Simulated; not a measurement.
# AgAl2Se4, a composed functional: a self-consistent calculation at fixed positions

Program: an electronic-structure code (development build), plane waves with its own PAW datasets. The cell is a known structure type with other elements put in, then strained and with its atoms displaced. It was generated, and needn't be a real material.

## Input

Lengths are in Å, energies in eV and positions fractional. Keys for the starting density, mixing and convergence are left out.

```yaml
crystal:
  lattice:
    - [0.040003, 5.513185, 0.016069]
    - [5.551937, 0.040003, 0.022356]
    - [2.77383, 2.76068, -5.453937]
  atoms:
    - { symbol: Ag, position: [0.036665, 0.006374, 0.971516] }
    - { symbol: Al, position: [0.728334, 0.236065, 0.509621] }
    - { symbol: Se, position: [0.366189, 0.39756, 0.720053] }
    - { symbol: Se, position: [0.621567, 0.111759, 0.276639] }
    - { symbol: Se, position: [0.88297, 0.894013, 0.729332] }
    - { symbol: Se, position: [0.136847, 0.611082, 0.272701] }
    - { symbol: Al, position: [0.528519, 0.487004, 0.998087] }
kpoints:
  mp_grid: { grid: [4, 4, 4], shift: [0.0, 0.5, 0.0] }
magnetization:
  spin_polarized: false
scf:
  occupations: { method: methfessel_paxton, width: 0.0105 }
  lower_state_search: "off"
hamiltonian:
  pseudopotentials: { kind: paw }
  xc: { exchange: b88, correlation: lyp }
basis:
  ecutwfc: 420
```

## Result

- Free energy: -30611.1556 eV per cell, -4373.0222 eV per atom (its zero depends on the PAW datasets)
- Energy extrapolated to zero smearing: -30611.1555 eV per cell
- Valence electrons: 89
- k-points at the start of the run: 32
- Spin: not polarised

Electrons near each atom are the smooth valence density's integral over a sphere (radii in Å: Ag 1.40, Al 1.40, Se 1.40). The spheres may overlap, only waves up to 11 Å⁻¹ are summed, and the values aren't ionic charges.

| Atom | Electrons |
|---|---|
| Ag 1 | 18.34 |
| Al 2 | 2.53 |
| Se 3 | 15.22 |
| Se 4 | 15.24 |
| Se 5 | 15.27 |
| Se 6 | 15.07 |
| Al 7 | 2.10 |

Long-wave Fourier components of the smooth valence density, as its integral over the cell times exp(-iG·r), in electrons:

| h k l | d, Å | Re | Im |
|---|---|---|---|
| 0 0 1 | 5.473 | 7.45 | 3.00 |
| 0 1 0 | 4.967 | 14.5 | -2.09 |
| 0 1 1 | 4.935 | 14.4 | 4.29 |
| 1 0 0 | 4.935 | 14.0 | -3.84 |
| 1 0 1 | 4.912 | 15.4 | 0.52 |
| 1 1 1 | 3.940 | 14.6 | -4.84 |
| 1 -1 0 | 3.884 | 14.2 | 3.04 |
| 1 1 0 | 3.213 | 15.5 | 41.9 |
| 1 1 2 | 3.183 | 12.9 | -43.0 |
| 1 -1 1 | 3.170 | 13.7 | 43.2 |
| 1 -1 -1 | 3.165 | 13.7 | -49.9 |
| 0 1 -1 | 3.060 | 12.6 | -1.85 |
| 1 0 -1 | 3.051 | 12.0 | -6.57 |
| 0 1 2 | 3.038 | 11.2 | 4.49 |

This state isn't known to be the ground state.
